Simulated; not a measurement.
# SCH4, a composed functional: a self-consistent calculation at fixed positions

Program: an electronic-structure code (development build), plane waves with its own PAW datasets. The system is an isolated atom, molecule or cluster in a periodic box.

## Input

Lengths are in Å, energies in eV and positions fractional. Keys for the starting density, mixing and convergence are left out.

```yaml
crystal:
  lattice:
    - [10.572986, 0.0, 0.0]
    - [0.0, 11.426161, 0.0]
    - [0.0, 0.0, 10.51372]
  atoms:
    - { symbol: S, position: [0.490044881, 0.585032723, 0.551171574] }
    - { symbol: C, position: [0.486581285, 0.423616642, 0.51063654] }
    - { symbol: H, position: [0.56123703, 0.610537414, 0.448755625] }
    - { symbol: H, position: [0.479105907, 0.408605099, 0.423262404] }
    - { symbol: H, position: [0.420889831, 0.389462586, 0.576737596] }
    - { symbol: H, position: [0.579110169, 0.395020632, 0.541118332] }
kpoints:
  mp_grid: { grid: [1, 1, 1], shift: [0, 0, 0] }
magnetization:
  spin_polarized: false
scf:
  occupations: { method: fixed }
hamiltonian:
  pseudopotentials: { kind: paw }
  xc:
    exchange: pbe
    correlation: pbe
    exx: { coeff: 0.213, omega: 0.108 }
basis:
  ecutwfc: 420
```

## Result

- Free energy: -1217.1872 eV per cell, -202.8645 eV per atom (its zero depends on the PAW datasets)
- Valence electrons: 14
- k-points at the start of the run: 1
- Spin: not polarised

Electrons near each atom are the smooth valence density's integral over a sphere (radii in Å: S 1.32, C 1.06, H 0.66). The spheres may overlap, only waves up to 11 Å⁻¹ are summed, and the values aren't ionic charges.

| Atom | Electrons |
|---|---|
| S 1 | 5.57 |
| C 2 | 4.65 |
| H 3 | 0.76 |
| H 4 | 1.09 |
| H 5 | 0.91 |
| H 6 | 0.90 |

Long-wave Fourier components of the smooth valence density, as its integral over the cell times exp(-iG·r), in electrons:

| h k l | d, Å | Re | Im |
|---|---|---|---|
| 0 1 0 | 11.426 | -11.4 | 0.12 |
| 1 0 0 | 10.573 | -12.9 | -0.48 |
| 0 0 1 | 10.514 | -12.7 | 2.05 |
| 1 1 0 | 7.760 | 10.3 | 0.30 |
| 1 -1 0 | 7.760 | 10.7 | 0.50 |
| 0 1 1 | 7.737 | 9.89 | -1.62 |
| 0 1 -1 | 7.737 | 10.7 | 1.67 |
| 1 0 1 | 7.455 | 11.9 | -1.43 |
| 1 0 -1 | 7.455 | 11.5 | 2.28 |
| 1 1 1 | 6.244 | -9.08 | 1.15 |
| 1 1 -1 | 6.244 | -9.66 | -1.94 |
| 1 -1 1 | 6.244 | -10.3 | 1.12 |
| 1 -1 -1 | 6.244 | -9.17 | -1.76 |
| 0 2 0 | 5.713 | 5.17 | 0.13 |

This state isn't known to be the ground state.
